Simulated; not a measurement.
# Hf2Au, PBE: a self-consistent calculation at fixed positions

Program: an electronic-structure code (development build), plane waves with its own PAW datasets. The cell is strained, with displaced atoms. It was generated, and needn't be a real material.

## Input

Lengths are in Å, energies in eV and positions fractional. Keys for the starting density, mixing and convergence are left out.

```yaml
crystal:
  lattice:
    - [0.021991, 3.327611, -0.032515]
    - [3.332408, 0.021991, -0.018537]
    - [1.710493, 1.733199, -6.051013]
  atoms:
    - { symbol: Hf, position: [0.347234, 0.36998, 0.31643] }
    - { symbol: Hf, position: [0.613103, 0.63992, 0.678932] }
    - { symbol: Au, position: [0.940058, 0.989683, 0.053825] }
kpoints:
  mp_grid: { grid: [6, 6, 3], shift: [0.0, 0.0, 0.0] }
magnetization:
  spin_polarized: false
scf:
  occupations: { method: fermi_dirac }
  lower_state_search: "off"
hamiltonian:
  pseudopotentials: { kind: paw }
  xc: pbe
basis:
  ecutwfc: 420
```

## Result

- Free energy: -44592.9791 eV per cell, -14864.3264 eV per atom (its zero depends on the PAW datasets)
- Energy extrapolated to zero smearing: -44592.9542 eV per cell
- Valence electrons: 71
- k-points at the start of the run: 56
- Spin: not polarised

Electrons near each atom are the smooth valence density's integral over a sphere (radii in Å: Hf 1.40, Au 1.40). The spheres may overlap, only waves up to 11 Å⁻¹ are summed, and the values aren't ionic charges.

| Atom | Electrons |
|---|---|
| Hf 1 | 23.93 |
| Hf 2 | 23.76 |
| Au 3 | 17.94 |

Long-wave Fourier components of the smooth valence density, as its integral over the cell times exp(-iG·r), in electrons:

| h k l | d, Å | Re | Im |
|---|---|---|---|
| 0 0 1 | 6.024 | -3.69 | -5.84 |
| 1 0 1 | 3.223 | -1.62 | -1.44 |
| 0 1 1 | 3.220 | -2.63 | -3.07 |
| 0 1 0 | 3.203 | -11.5 | 1.51 |
| 1 0 0 | 3.191 | -12.5 | 1.52 |
| 0 0 2 | 3.012 | -13.3 | -8.06 |
| 1 0 2 | 2.587 | 40.3 | 1.79 |
| 0 1 2 | 2.578 | 39.1 | -5.81 |
| 0 1 -1 | 2.551 | 38.5 | 2.54 |
| 1 0 -1 | 2.538 | 36.4 | 9.65 |
| 1 1 1 | 2.370 | 36.2 | 3.88 |
| 1 -1 0 | 2.339 | 36.6 | 7.14 |
| 1 1 2 | 2.222 | -10.3 | -4.17 |
| 1 1 0 | 2.189 | 4.35 | 3.19 |

This state isn't known to be the ground state.
